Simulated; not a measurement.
# Ba6Na6Bi6, a composed functional: a self-consistent calculation at fixed positions

Program: an electronic-structure code (development build), plane waves with its own PAW datasets. The cell is a crystal's, with a point defect. It was generated, and needn't be a real material.

## Input

Lengths are in Å, energies in eV and positions fractional. Keys for the starting density, mixing and convergence are left out.

```yaml
crystal:
  lattice:
    - [4.592888, 7.059157, -0.001242]
    - [-4.289411, 6.883094, 4.872627]
    - [4.313181, -6.898517, 4.915222]
  atoms:
    - { symbol: Ba, position: [0.421541, 0.753309, 0.201348] }
    - { symbol: Na, position: [0.405055, 0.290594, 0.700025] }
    - { symbol: Ba, position: [0.583789, 0.985382, 0.01199] }
    - { symbol: Ba, position: [0.576965, 0.481554, 0.501308] }
    - { symbol: Ba, position: [0.989857, 0.723759, 0.306194] }
    - { symbol: Ba, position: [0.060856, 0.225191, 0.820215] }
    - { symbol: Bi, position: [0.018082, 0.96663, 0.985241] }
    - { symbol: Bi, position: [0.015014, 0.525185, 0.491959] }
    - { symbol: Na, position: [0.219238, 0.258773, 0.237123] }
    - { symbol: Na, position: [0.248335, 0.72057, 0.74275] }
    - { symbol: Na, position: [0.994968, 0.122552, 0.383342] }
    - { symbol: Na, position: [0.995971, 0.610924, 0.855326] }
    - { symbol: Ba, position: [0.755067, 0.387649, 0.130898] }
    - { symbol: Na, position: [0.756092, 0.84052, 0.60382] }
    - { symbol: Bi, position: [0.654716, 0.126077, 0.423344] }
    - { symbol: Bi, position: [0.641499, 0.561798, 0.893722] }
    - { symbol: Bi, position: [0.354528, 0.454204, 0.105629] }
    - { symbol: Bi, position: [0.34497, 0.907901, 0.556401] }
kpoints:
  mp_grid: { grid: [3, 3, 3], shift: [0.0, 0.0, 0.5] }
magnetization:
  spin_polarized: false
scf:
  occupations: { method: fermi_dirac, width: 0.0405 }
  lower_state_search: "off"
hamiltonian:
  pseudopotentials: { kind: paw }
  xc: { exchange: b88, correlation: pbe }
basis:
  ecutwfc: 420
```

## Result

- Free energy: -119425.7033 eV per cell, -6634.7613 eV per atom (its zero depends on the PAW datasets)
- Energy extrapolated to zero smearing: -119425.7033 eV per cell
- Valence electrons: 204
- k-points at the start of the run: 14
- Spin: not polarised

Electrons near each atom are the smooth valence density's integral over a sphere (radii in Å: Ba 1.40, Na 1.40, Bi 1.40). The spheres may overlap, only waves up to 11 Å⁻¹ are summed, and the values aren't ionic charges.

| Atom | Electrons |
|---|---|
| Ba 1 | 7.55 |
| Na 2 | 8.22 |
| Ba 3 | 7.37 |
| Ba 4 | 7.46 |
| Ba 5 | 7.43 |
| Ba 6 | 7.37 |
| Bi 7 | 12.97 |
| Bi 8 | 13.09 |
| Na 9 | 8.32 |
| Na 10 | 8.37 |
| Na 11 | 8.31 |
| Na 12 | 8.31 |
| Ba 13 | 7.51 |
| Na 14 | 8.30 |
| Bi 15 | 13.03 |
| Bi 16 | 13.08 |
| Bi 17 | 13.17 |
| Bi 18 | 13.00 |

Long-wave Fourier components of the smooth valence density, as the integral over the cell of the density times exp(-iG·r), in electrons:

| h k l | d, Å | Re | Im |
|---|---|---|---|
| 0 0 1 | 8.173 | -4.84 | -1.79 |
| 0 1 0 | 8.130 | -11.0 | 5.18 |
| 1 0 0 | 7.634 | 1.14 | -5.82 |
| 0 1 -1 | 7.363 | 4.36 | 2.87 |
| 1 1 -1 | 6.971 | 8.70 | -0.50 |
| 1 0 -1 | 6.366 | -0.91 | -2.63 |
| 1 1 0 | 6.361 | 6.19 | 4.16 |
| 1 0 1 | 5.026 | 1.01 | -2.85 |
| 1 -1 0 | 5.009 | 4.00 | -3.15 |
| 0 1 1 | 4.894 | -27.6 | -0.88 |
| 1 1 -2 | 4.643 | -0.91 | -4.31 |
| 1 2 -1 | 4.626 | -7.54 | 17.5 |
| 1 -1 1 | 4.444 | 43.5 | 0.57 |
| 0 1 -2 | 4.398 | 7.98 | 2.53 |

This state isn't known to be the ground state.
